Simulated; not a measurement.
# Ga2Sb2Pt2Tl2Mn2, PBE: a self-consistent calculation at fixed positions

Program: an electronic-structure code (development build), plane waves with its own PAW datasets. The cell is a stack of two films. It was generated, and needn't be a real material.

## Input

Lengths are in Å, energies in eV and positions fractional. Keys for the starting density, mixing and convergence are left out.

```yaml
crystal:
  lattice:
    - [6.206076, 0.020734, 0.061938]
    - [-0.014661, -4.397665, -0.037093]
    - [0.093535, 0.079218, 9.323733]
  atoms:
    - { symbol: Ga, position: [0.190819, 0.882946, 0.09068] }
    - { symbol: Ga, position: [0.632634, 0.420175, 0.325895] }
    - { symbol: Sb, position: [0.435009, 0.331781, 0.114847] }
    - { symbol: Sb, position: [0.902203, 0.942836, 0.336453] }
    - { symbol: Pt, position: [0.11031, 0.888619, 0.606667] }
    - { symbol: Pt, position: [0.633617, 0.376451, 0.873251] }
    - { symbol: Tl, position: [0.851641, 0.401335, 0.635457] }
    - { symbol: Tl, position: [0.33839, 0.861426, 0.895514] }
    - { symbol: Mn, position: [0.350702, 0.377317, 0.616306] }
    - { symbol: Mn, position: [0.879148, 0.9229, 0.871229] }
kpoints:
  mp_grid: { grid: [3, 4, 2], shift: [0.0, 0.5, 0.0] }
magnetization:
  spin_polarized: false
scf:
  occupations: { method: fermi_dirac }
  lower_state_search: "off"
hamiltonian:
  pseudopotentials: { kind: paw }
  xc: pbe
basis:
  ecutwfc: 420
```

## Result

- Free energy: -76256.7029 eV per cell, -7625.6703 eV per atom (its zero depends on the PAW datasets)
- Energy extrapolated to zero smearing: -76256.4107 eV per cell
- Valence electrons: 148
- k-points at the start of the run: 12
- Spin: not polarised

Electrons near each atom are the smooth valence density's integral over a sphere (radii in Å: Ga 1.40, Sb 1.40, Pt 1.40, Tl 1.40, Mn 1.40). The spheres may overlap, only waves up to 11 Å⁻¹ are summed, and the values aren't ionic charges.

| Atom | Electrons |
|---|---|
| Ga 1 | 12.74 |
| Ga 2 | 12.05 |
| Sb 3 | 13.38 |
| Sb 4 | 13.01 |
| Pt 5 | 16.89 |
| Pt 6 | 17.06 |
| Tl 7 | 11.42 |
| Tl 8 | 11.75 |
| Mn 9 | 13.97 |
| Mn 10 | 14.09 |

Long-wave Fourier components of the smooth valence density, as its integral over the cell times exp(-iG·r), in electrons:

| h k l | d, Å | Re | Im |
|---|---|---|---|
| 0 0 1 | 9.321 | 7.36 | 20.1 |
| 1 0 0 | 6.205 | -0.69 | -0.33 |
| 1 0 1 | 5.213 | -16.6 | 3.59 |
| 1 0 -1 | 5.118 | -20.8 | -9.08 |
| 0 0 2 | 4.661 | -0.73 | -2.03 |
| 0 1 0 | 4.397 | 4.79 | -5.77 |
| 0 1 -1 | 4.003 | 10.7 | 6.19 |
| 0 1 1 | 3.951 | 8.57 | 2.89 |
| 1 0 2 | 3.763 | -45.6 | -22.0 |
| 1 0 -2 | 3.691 | 44.8 | -13.5 |
| 1 -1 0 | 3.599 | 24.7 | -46.1 |
| 1 1 0 | 3.577 | 54.3 | 16.2 |
| 1 -1 1 | 3.386 | -6.99 | -14.4 |
| 1 1 -1 | 3.342 | 1.73 | -2.14 |

This state isn't known to be the ground state.
